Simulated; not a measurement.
# CaF6Ti, r2SCAN +U: a self-consistent calculation at fixed positions

Program: an electronic-structure code (development build), plane waves with its own PAW datasets. The cell is strained, with displaced atoms. It was generated, and needn't be a real material.

## Input

Lengths are in Å, energies in eV and positions fractional. Keys for the starting density, mixing and convergence are left out.

```yaml
crystal:
  lattice:
    - [2.94777, 1.700306, 4.813635]
    - [-2.950974, 1.703304, 4.814536]
    - [-2.946775, -5.109097, 0.002279]
  atoms:
    - { symbol: Ca, position: [0.00778, 0.493348, 0.505488] }
    - { symbol: F, position: [0.465995, 0.723214, 0.231124] }
    - { symbol: F, position: [0.950017, 0.231558, 0.715054] }
    - { symbol: F, position: [0.958527, 0.231245, 0.235358] }
    - { symbol: F, position: [0.534202, 0.279314, 0.766112] }
    - { symbol: F, position: [0.041628, 0.767344, 0.767829] }
    - { symbol: F, position: [0.035766, 0.77061, 0.274987] }
    - { symbol: Ti, position: [0.010209, 0.995935, 0.006127] }
kpoints:
  mp_grid: { grid: [4, 4, 4], shift: [0.0, 0.5, 0.5] }
magnetization:
  spin_polarized: true
scf:
  occupations: { method: fermi_dirac, width: 0.0209 }
hamiltonian:
  pseudopotentials: { kind: paw }
  xc: r2scan
  hubbard:
    projectors: all-electron-ortho-atomic
    sites: [{ species: Ti, l: d, u_eff: 3.07 }]
basis:
  ecutwfc: 500
```

## Result

- Free energy: -9194.8839 eV per cell, -1149.3605 eV per atom (its zero depends on the PAW datasets)
- Energy extrapolated to zero smearing: -9194.8839 eV per cell
- Valence electrons: 64
- k-points at the start of the run: 32
- Spin: collinear, with every site's spin moment under 0.01 μB

Electrons near each atom are the smooth valence density's integral over a sphere (radii in Å: Ca 1.40, F 0.96, Ti 1.40). The spheres may overlap, only waves up to 11 Å⁻¹ are summed, and the values aren't ionic charges.

| Atom | Electrons |
|---|---|
| Ca 1 | 8.55 |
| F 2 | 6.74 |
| F 3 | 6.74 |
| F 4 | 6.74 |
| F 5 | 6.74 |
| F 6 | 6.74 |
| F 7 | 6.74 |
| Ti 8 | 11.29 |

Eigenvalues of the Hubbard occupation matrices (spin up; spin down):

- Ti 8 3d: 0.12 0.13 0.14 0.25 0.25; 0.12 0.13 0.14 0.25 0.25

Long-wave Fourier components of the smooth valence density, as its integral over the cell times exp(-iG·r), in electrons:

| h k l | d, Å | Re | Im |
|---|---|---|---|
| 0 0 1 | 4.819 | 1.87 | -0.13 |
| 0 1 0 | 4.818 | 2.34 | -0.09 |
| 1 1 0 | 4.815 | 16.4 | -0.10 |
| 1 0 -1 | 4.814 | 1.90 | -0.12 |
| 1 0 0 | 4.172 | 27.3 | -0.33 |
| 0 1 1 | 4.171 | 27.1 | 0.31 |
| 1 1 -1 | 4.170 | 27.2 | 0.07 |
| 0 1 -1 | 2.952 | 1.41 | 1.64 |
| 1 1 1 | 2.950 | 2.22 | -0.07 |
| 1 -1 -1 | 2.949 | 1.40 | -0.50 |
| 1 2 0 | 2.949 | 2.47 | -0.43 |
| 1 0 -2 | 2.949 | 1.46 | -0.01 |
| 2 1 -1 | 2.947 | 2.48 | -0.76 |
| 1 0 1 | 2.517 | -2.79 | -0.62 |

This state isn't known to be the ground state.
